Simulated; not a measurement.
# LaPt3, PBE: a self-consistent calculation at fixed positions

Program: an electronic-structure code (development build), plane waves with its own PAW datasets. The cell is a known structure type with other elements put in, at an estimated volume. It was generated, and needn't be a real material.

## Input

Lengths are in Å, energies in eV and positions fractional. Keys for the starting density, mixing and convergence are left out.

```yaml
crystal:
  lattice:
    - [4.226589, 0.0, 0.0]
    - [0.0, 4.226589, 0.0]
    - [0.0, 0.0, 4.226589]
  atoms:
    - { symbol: La, position: [0.0, 0.0, 0.0] }
    - { symbol: Pt, position: [0.0, 0.5, 0.5] }
    - { symbol: Pt, position: [0.5, 0.0, 0.5] }
    - { symbol: Pt, position: [0.5, 0.5, 0.0] }
kpoints:
  mp_grid: { grid: [4, 4, 4], shift: [0.0, 0.0, 0.0] }
magnetization:
  spin_polarized: false
scf:
  occupations: { method: fermi_dirac }
  lower_state_search: "off"
hamiltonian:
  pseudopotentials: { kind: paw }
  xc: pbe
basis:
  ecutwfc: 420
```

## Result

- Free energy: -43822.4358 eV per cell, -10955.6090 eV per atom (its zero depends on the PAW datasets)
- Energy extrapolated to zero smearing: -43822.3948 eV per cell
- Valence electrons: 65
- k-points at the start of the run: 10
- Spin: not polarised

Electrons near each atom are the smooth valence density's integral over a sphere (radii in Å: La 1.40, Pt 1.40). The spheres may overlap, only waves up to 11 Å⁻¹ are summed, and the values aren't ionic charges.

| Atom | Electrons |
|---|---|
| La 1 | 8.46 |
| Pt 2 | 16.92 |
| Pt 3 | 16.92 |
| Pt 4 | 16.92 |

Long-wave Fourier components of the smooth valence density, as its integral over the cell times exp(-iG·r), in electrons:

| h k l | d, Å | Re | Im |
|---|---|---|---|
| 0 0 1 | 4.227 | -7.43 | 0.00 |
| 0 1 0 | 4.227 | -7.43 | 0.00 |
| 1 0 0 | 4.227 | -7.43 | 0.00 |
| 0 1 1 | 2.989 | -6.82 | 0.00 |
| 0 1 -1 | 2.989 | -6.82 | 0.00 |
| 1 0 1 | 2.989 | -6.82 | 0.00 |
| 1 0 -1 | 2.989 | -6.82 | 0.00 |
| 1 1 0 | 2.989 | -6.82 | 0.00 |
| 1 -1 0 | 2.989 | -6.82 | 0.00 |
| 1 1 1 | 2.440 | 28.5 | 0.00 |
| 1 1 -1 | 2.440 | 28.5 | 0.00 |
| 1 -1 1 | 2.440 | 28.5 | 0.00 |
| 1 -1 -1 | 2.440 | 28.5 | 0.00 |
| 0 0 2 | 2.113 | 22.7 | 0.00 |

This state isn't known to be the ground state.
